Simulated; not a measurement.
# Rh3BLu, PBE: a self-consistent calculation at fixed positions

Program: an electronic-structure code (development build), plane waves with its own PAW datasets. The cell is disordered. It was generated, and needn't be a real material.

## Input

Lengths are in Å, energies in eV and positions fractional. Keys for the starting density, mixing and convergence are left out.

```yaml
crystal:
  lattice:
    - [5.095611, -0.182732, -0.227829]
    - [-0.446829, 3.944975, -0.471997]
    - [-1.295472, 0.871907, 3.934661]
  atoms:
    - { symbol: Rh, position: [0.313318, 0.416047, 0.098438] }
    - { symbol: Rh, position: [0.456858, 0.842804, 0.530681] }
    - { symbol: Rh, position: [0.064732, 0.902033, 0.754258] }
    - { symbol: B, position: [0.73823, 0.462257, 0.553148] }
    - { symbol: Lu, position: [0.784688, 0.160458, 0.107366] }
kpoints:
  mp_grid: { grid: [4, 5, 5], shift: [0.0, 0.0, 0.5] }
magnetization:
  spin_polarized: false
scf:
  occupations: { method: fermi_dirac }
  lower_state_search: "off"
hamiltonian:
  pseudopotentials: { kind: paw }
  xc: pbe
basis:
  ecutwfc: 420
```

## Result

- Free energy: -34096.6366 eV per cell, -6819.3273 eV per atom (its zero depends on the PAW datasets)
- Energy extrapolated to zero smearing: -34096.5607 eV per cell
- Valence electrons: 79
- k-points at the start of the run: 51
- Spin: not polarised

Electrons near each atom are the smooth valence density's integral over a sphere (radii in Å: Rh 1.40, B 1.15, Lu 1.40). The spheres may overlap, only waves up to 11 Å⁻¹ are summed, and the values aren't ionic charges.

| Atom | Electrons |
|---|---|
| Rh 1 | 16.41 |
| Rh 2 | 16.32 |
| Rh 3 | 16.39 |
| B 4 | 2.67 |
| Lu 5 | 23.13 |

Long-wave Fourier components of the smooth valence density, as its integral over the cell times exp(-iG·r), in electrons:

| h k l | d, Å | Re | Im |
|---|---|---|---|
| 1 0 0 | 4.747 | -1.67 | 0.53 |
| 0 0 1 | 3.945 | 11.8 | -3.79 |
| 0 1 0 | 3.944 | 15.2 | -5.44 |
| 1 0 -1 | 3.725 | 1.49 | -2.59 |
| 1 -1 0 | 3.201 | -6.47 | 15.7 |
| 1 -1 -1 | 2.955 | -13.7 | 2.09 |
| 0 1 1 | 2.914 | -24.1 | -14.7 |
| 1 1 0 | 2.889 | 21.8 | 7.14 |
| 0 1 -1 | 2.679 | 14.2 | -30.1 |
| 1 0 1 | 2.624 | 17.2 | 13.2 |
| 1 1 -1 | 2.514 | 4.56 | 20.6 |
| 2 0 -1 | 2.435 | -34.8 | -13.5 |
| 2 0 0 | 2.373 | -6.84 | 10.2 |
| 2 -1 -1 | 2.236 | -14.4 | -17.7 |

This state isn't known to be the ground state.
